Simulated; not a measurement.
# BaNbO3, r2SCAN0: a self-consistent calculation at fixed positions

Program: an electronic-structure code (development build), plane waves with its own PAW datasets. The cell is strained, with displaced atoms. It was generated, and needn't be a real material.

## Input

Lengths are in Å, energies in eV and positions fractional. Keys for the starting density, mixing and convergence are left out.

```yaml
crystal:
  lattice:
    - [4.031909, 0.004929, -0.034591]
    - [0.004929, 4.138257, 0.000473]
    - [-0.034591, 0.000473, 4.107885]
  atoms:
    - { symbol: Ba, position: [0.502992, 0.507177, 0.509844], spin: 0.0 }
    - { symbol: Nb, position: [0.013915, 0.010913, 0.991375], spin: 1.0 }
    - { symbol: O, position: [0.989625, 0.001175, 0.502712], spin: 0.0 }
    - { symbol: O, position: [0.503872, 0.002851, 0.002277], spin: 0.0 }
    - { symbol: O, position: [0.997562, 0.493759, 0.985916], spin: 0.0 }
kpoints:
  mp_grid: { grid: [3, 3, 3], shift: [0, 0, 0] }
magnetization:
  spin_polarized: true
scf:
  occupations: { method: fermi_dirac }
hamiltonian:
  pseudopotentials: { kind: paw }
  xc: r2scan0
basis:
  ecutwfc: 500
```

## Result

The hybrid ran on the mesh above. Its free energy and density were then corrected to a 5×4×5 mesh, by adding the change that an r2SCAN run showed between the two meshes.

- Free energy: -12239.2407 eV per cell, -2447.8481 eV per atom (its zero depends on the PAW datasets)
- Valence electrons: 41
- k-points at the start of the run: 14
- Spin: collinear
- Total spin moment of the cell: about 0.4 μB

Electrons near each atom are the smooth valence density's integral over a sphere (radii in Å: Ba 1.40, Nb 1.40, O 0.95). The spheres may overlap, only waves up to 11 Å⁻¹ are summed, and the values aren't ionic charges. The spin moments are the program's own, from other spheres that don't overlap.

| Atom | Electrons | Spin moment, μB |
|---|---|---|
| Ba 1 | 7.39 | 0.00 |
| Nb 2 | 11.80 | 0.15 |
| O 3 | 5.79 | 0.00 |
| O 4 | 5.82 | -0.01 |
| O 5 | 5.79 | 0.04 |

Long-wave Fourier components of the smooth valence density, as the integral over the cell of the density times exp(-iG·r), in electrons:

| h k l | d, Å | Re | Im |
|---|---|---|---|
| 0 1 0 | 4.138 | 8.57 | -0.70 |
| 0 0 1 | 4.107 | 8.55 | 1.29 |
| 1 0 0 | 4.032 | 8.55 | -0.11 |
| 0 1 1 | 2.916 | 5.19 | -1.04 |
| 0 1 -1 | 2.915 | 5.13 | -0.59 |
| 1 0 -1 | 2.902 | 5.09 | -1.43 |
| 1 1 0 | 2.891 | 5.03 | -1.01 |
| 1 -1 0 | 2.884 | 5.07 | 0.42 |
| 1 0 1 | 2.853 | 4.95 | -0.04 |
| 1 1 -1 | 2.378 | -8.41 | -1.10 |
| 1 -1 -1 | 2.374 | -8.26 | -0.48 |
| 1 1 1 | 2.351 | -8.15 | -0.74 |
| 1 -1 1 | 2.347 | -8.15 | -0.13 |
| 0 2 0 | 2.069 | 14.6 | -0.54 |

This state isn't known to be the ground state. The atoms' spin moments are those before the correction to the finer mesh.
